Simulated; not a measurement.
# Zr2, a composed functional: a self-consistent calculation at fixed positions

Program: an electronic-structure code (development build), plane waves with its own PAW datasets. The system is an isolated atom, molecule or cluster in a periodic box.

## Input

Lengths are in Å, energies in eV and positions fractional. Keys for the starting density, mixing and convergence are left out.

```yaml
crystal:
  lattice:
    - [11.787327, 0.0, 0.0]
    - [0.0, 10.97153, 0.0]
    - [0.0, 0.0, 15.361099]
  atoms:
    - { symbol: Zr, position: [0.67514, 0.121829, 0.476055] }
    - { symbol: Zr, position: [0.871081, 0.217219, 0.723256] }
kpoints:
  mp_grid: { grid: [1, 1, 1], shift: [0.0, 0.0, 0.0] }
magnetization:
  spin_polarized: false
scf:
  occupations: { method: fermi_dirac, width: 0.0325 }
  lower_state_search: "off"
hamiltonian:
  pseudopotentials: { kind: paw }
  xc:
    exchange: { pbe: { weight: 1.0, kappa: 0.763, mu: 0.2039 } }
    correlation: lyp
basis:
  ecutwfc: 420
```

## Result

- Free energy: -8331.7537 eV per cell, -4165.8768 eV per atom (its zero depends on the PAW datasets)
- Energy extrapolated to zero smearing: -8331.6759 eV per cell
- Valence electrons: 24
- k-points at the start of the run: 1
- Spin: not polarised

Electrons near each atom are the smooth valence density's integral over a sphere (radii in Å: Zr 1.40). The spheres may overlap, only waves up to 11 Å⁻¹ are summed, and the values aren't ionic charges.

| Atom | Electrons |
|---|---|
| Zr 1 | 9.65 |
| Zr 2 | 9.65 |

Long-wave Fourier components of the smooth valence density, as its integral over the cell times exp(-iG·r), in electrons:

| h k l | d, Å | Re | Im |
|---|---|---|---|
| 0 0 1 | 15.361 | -13.4 | 9.68 |
| 1 0 0 | 11.787 | 2.66 | 18.2 |
| 0 1 0 | 10.972 | 10.3 | -18.6 |
| 1 0 1 | 9.351 | -2.75 | -2.83 |
| 1 0 -1 | 9.351 | 9.88 | -18.9 |
| 0 1 1 | 8.928 | 1.23 | 10.2 |
| 0 1 -1 | 8.928 | -17.3 | 8.10 |
| 1 1 0 | 8.031 | 12.0 | 4.52 |
| 1 -1 0 | 8.031 | -15.8 | 12.1 |
| 0 0 2 | 7.681 | 0.14 | -0.44 |
| 1 1 1 | 7.117 | 2.26 | -0.61 |
| 1 1 -1 | 7.117 | -11.0 | -16.7 |
| 1 -1 1 | 7.117 | 2.72 | -8.99 |
| 1 -1 -1 | 7.117 | 18.1 | -0.45 |

This state isn't known to be the ground state.
